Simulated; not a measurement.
# Au2Ge2Ca2, r2SCAN: a self-consistent calculation at fixed positions

Program: an electronic-structure code (development build), plane waves with its own PAW datasets. The cell is a known structure type with other elements put in, at an estimated volume. It was generated, and needn't be a real material.

## Input

Lengths are in Å, energies in eV and positions fractional. Keys for the starting density, mixing and convergence are left out.

```yaml
crystal:
  lattice:
    - [-2.20819, 3.481311, 3.812629]
    - [4.41638, 0.0, 0.0]
    - [2.20819, 3.481311, -3.812629]
  atoms:
    - { symbol: Au, position: [0.89909, 0.68259, 0.53391] }
    - { symbol: Au, position: [0.46609, 0.68259, 0.10091] }
    - { symbol: Ge, position: [0.3206, 0.013, 0.2946] }
    - { symbol: Ge, position: [0.7054, 0.013, 0.6794] }
    - { symbol: Ca, position: [0.3058, 0.3058, 0.6942] }
    - { symbol: Ca, position: [0.8876, 0.3876, 0.1124] }
kpoints:
  mp_grid: { grid: [4, 5, 4], shift: [0.5, 0.0, 0.5] }
magnetization:
  spin_polarized: false
scf:
  occupations: { method: fermi_dirac }
  lower_state_search: "off"
hamiltonian:
  pseudopotentials: { kind: paw }
  xc: r2scan
basis:
  ecutwfc: 500
```

## Result

- Free energy: -38580.7297 eV per cell, -6430.1216 eV per atom (its zero depends on the PAW datasets)
- Energy extrapolated to zero smearing: -38580.7007 eV per cell
- Valence electrons: 86
- k-points at the start of the run: 26
- Spin: not polarised

Electrons near each atom are the smooth valence density's integral over a sphere (radii in Å: Au 1.40, Ge 1.40, Ca 1.40). The spheres may overlap, only waves up to 11 Å⁻¹ are summed, and the values aren't ionic charges.

| Atom | Electrons |
|---|---|
| Au 1 | 18.07 |
| Au 2 | 18.07 |
| Ge 3 | 13.17 |
| Ge 4 | 13.17 |
| Ca 5 | 8.57 |
| Ca 6 | 8.56 |

Long-wave Fourier components of the smooth valence density, as its integral over the cell times exp(-iG·r), in electrons:

| h k l | d, Å | Re | Im |
|---|---|---|---|
| 0 0 1 | 5.142 | -8.06 | -4.49 |
| 1 0 0 | 5.142 | -8.06 | 4.49 |
| 0 1 0 | 3.822 | 2.90 | 13.1 |
| 1 -1 -1 | 3.822 | 2.90 | 13.1 |
| 1 0 -1 | 3.813 | -1.03 | -13.6 |
| 0 1 1 | 3.729 | -1.95 | 0.00 |
| 1 -1 0 | 3.729 | -1.95 | 0.00 |
| 1 0 1 | 3.481 | -27.3 | 0.00 |
| 0 1 -1 | 2.666 | -13.8 | -3.93 |
| 1 1 0 | 2.666 | -13.8 | -3.93 |
| 1 -1 -2 | 2.666 | -13.8 | -3.93 |
| 2 -1 -1 | 2.666 | -13.8 | -3.93 |
| 0 1 2 | 2.574 | -11.0 | 23.3 |
| 1 1 1 | 2.574 | -11.0 | -23.3 |

This state isn't known to be the ground state.
